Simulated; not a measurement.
# Gd4Sb4Au4, BLYP: a self-consistent calculation at fixed positions

Program: an electronic-structure code (development build), plane waves with its own PAW datasets. The cell is a known structure type with other elements put in, at an estimated volume. It was generated, and needn't be a real material.

## Input

Lengths are in Å, energies in eV and positions fractional. Keys for the starting density, mixing and convergence are left out.

```yaml
crystal:
  lattice:
    - [2.282958, 3.954203, 0.0]
    - [-2.282967, 3.954203, 0.0]
    - [0.0, 0.0, 16.568474]
  atoms:
    - { symbol: Gd, position: [0.0, 0.0, 0.0] }
    - { symbol: Gd, position: [0.0, 0.0, 0.5] }
    - { symbol: Sb, position: [0.33333, 0.33334, 0.1128] }
    - { symbol: Sb, position: [0.66667, 0.66666, 0.6128] }
    - { symbol: Sb, position: [0.33333, 0.33334, 0.3872] }
    - { symbol: Sb, position: [0.66667, 0.66666, 0.8872] }
    - { symbol: Au, position: [0.33333, 0.33334, 0.65742] }
    - { symbol: Au, position: [0.66667, 0.66666, 0.15742] }
    - { symbol: Au, position: [0.33333, 0.33334, 0.84258] }
    - { symbol: Au, position: [0.66667, 0.66666, 0.34258] }
    - { symbol: Gd, position: [0.0, 0.0, 0.25] }
    - { symbol: Gd, position: [0.0, 0.0, 0.75] }
kpoints:
  mp_grid: { grid: [5, 5, 1], shift: [0.0, 0.0, 0.0] }
magnetization:
  spin_polarized: false
scf:
  occupations: { method: fermi_dirac }
  lower_state_search: "off"
hamiltonian:
  pseudopotentials: { kind: paw }
  xc: blyp
basis:
  ecutwfc: 420
```

## Result

- Free energy: -116106.0565 eV per cell, -9675.5047 eV per atom (its zero depends on the PAW datasets)
- Energy extrapolated to zero smearing: -116105.2439 eV per cell
- Valence electrons: 208
- k-points at the start of the run: 5
- Spin: not polarised

Electrons near each atom are the smooth valence density's integral over a sphere (radii in Å: Gd 1.40, Sb 1.40, Au 1.40). The spheres may overlap, only waves up to 11 Å⁻¹ are summed, and the values aren't ionic charges.

| Atom | Electrons |
|---|---|
| Gd 1 | 15.83 |
| Gd 2 | 15.83 |
| Sb 3 | 13.30 |
| Sb 4 | 13.30 |
| Sb 5 | 13.30 |
| Sb 6 | 13.30 |
| Au 7 | 18.00 |
| Au 8 | 18.00 |
| Au 9 | 18.00 |
| Au 10 | 18.00 |
| Gd 11 | 15.86 |
| Gd 12 | 15.86 |

Long-wave Fourier components of the smooth valence density, as the integral over the cell of the density times exp(-iG·r), in electrons:

| h k l | d, Å | Re | Im |
|---|---|---|---|
| 0 0 2 | 8.284 | -19.7 | 0.00 |
| 0 0 4 | 4.142 | -29.6 | 0.00 |
| 0 1 0 | 3.954 | 0.82 | 0.00 |
| 1 0 0 | 3.954 | 0.82 | 0.00 |
| 1 1 0 | 3.954 | 0.82 | 0.00 |
| 0 1 1 | 3.846 | 16.7 | 0.00 |
| 0 1 -1 | 3.846 | -16.7 | 0.00 |
| 1 0 1 | 3.846 | 16.7 | 0.00 |
| 1 0 -1 | 3.846 | -16.7 | 0.00 |
| 1 1 1 | 3.846 | -16.7 | 0.00 |
| 1 1 -1 | 3.846 | 16.7 | 0.00 |
| 0 1 2 | 3.568 | 7.43 | 0.00 |
| 0 1 -2 | 3.568 | 7.43 | 0.00 |
| 1 0 2 | 3.568 | 7.43 | 0.00 |

A later search on this cell and these settings reached a state 14 meV per atom lower, so the state above isn't the ground state. Spin polarisation was switched off, and a magnetic state may lie much lower.
